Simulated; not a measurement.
# SnRb2I6, r2SCAN: a self-consistent calculation at fixed positions

Program: an electronic-structure code (development build), plane waves with its own PAW datasets. The cell is disordered. It was generated, and needn't be a real material.

## Input

Lengths are in Å, energies in eV and positions fractional. Keys for the starting density, mixing and convergence are left out.

```yaml
crystal:
  lattice:
    - [5.548539, -0.825183, 1.345034]
    - [-0.14201, 7.90069, 0.380196]
    - [0.100281, -0.835456, 9.218858]
  atoms:
    - { symbol: Sn, position: [0.214518, 0.850786, 0.413341] }
    - { symbol: Rb, position: [0.918969, 0.578836, 0.846204] }
    - { symbol: Rb, position: [0.462469, 0.248214, 0.609841] }
    - { symbol: I, position: [0.993402, 0.085797, 0.216014] }
    - { symbol: I, position: [0.703122, 0.646978, 0.290928] }
    - { symbol: I, position: [0.559865, 0.257149, 0.149673] }
    - { symbol: I, position: [0.55163, 0.781835, 0.634627] }
    - { symbol: I, position: [0.244859, 0.560713, 0.147164] }
    - { symbol: I, position: [0.843516, 0.054382, 0.855127] }
kpoints:
  mp_grid: { grid: [3, 3, 2], shift: [0.0, 0.0, 0.5] }
magnetization:
  spin_polarized: false
scf:
  occupations: { method: fermi_dirac, width: 0.023 }
  lower_state_search: "off"
hamiltonian:
  pseudopotentials: { kind: paw }
  xc: r2scan
basis:
  ecutwfc: 500
```

## Result

- Free energy: -57766.1359 eV per cell, -6418.4595 eV per atom (its zero depends on the PAW datasets)
- Energy extrapolated to zero smearing: -57766.1348 eV per cell
- Valence electrons: 134
- k-points at the start of the run: 9
- Spin: not polarised

Electrons near each atom are the smooth valence density's integral over a sphere (radii in Å: Sn 1.40, Rb 1.40, I 1.40). The spheres may overlap, only waves up to 11 Å⁻¹ are summed, and the values aren't ionic charges.

| Atom | Electrons |
|---|---|
| Sn 1 | 11.88 |
| Rb 2 | 7.44 |
| Rb 3 | 7.43 |
| I 4 | 15.03 |
| I 5 | 15.07 |
| I 6 | 15.01 |
| I 7 | 15.11 |
| I 8 | 15.06 |
| I 9 | 15.10 |

Long-wave Fourier components of the smooth valence density, as the integral over the cell of the density times exp(-iG·r), in electrons:

| h k l | d, Å | Re | Im |
|---|---|---|---|
| 0 0 1 | 8.950 | 5.02 | -27.1 |
| 0 1 0 | 7.823 | 7.58 | 10.9 |
| 0 1 -1 | 5.904 | -2.68 | -35.6 |
| 0 1 1 | 5.877 | -10.4 | -10.9 |
| 1 0 0 | 5.520 | -6.44 | 12.4 |
| 1 0 1 | 5.338 | 3.01 | 3.76 |
| 1 -1 0 | 4.848 | 10.3 | 9.69 |
| 1 -1 1 | 4.731 | -17.1 | 0.62 |
| 0 0 2 | 4.475 | -32.2 | -15.3 |
| 1 0 -1 | 4.244 | 26.8 | 10.7 |
| 1 1 0 | 4.234 | 19.4 | 5.10 |
| 1 1 1 | 4.146 | 9.99 | 8.08 |
| 1 0 2 | 4.005 | -21.6 | 16.5 |
| 0 2 0 | 3.911 | -8.07 | -28.4 |

This state isn't known to be the ground state.
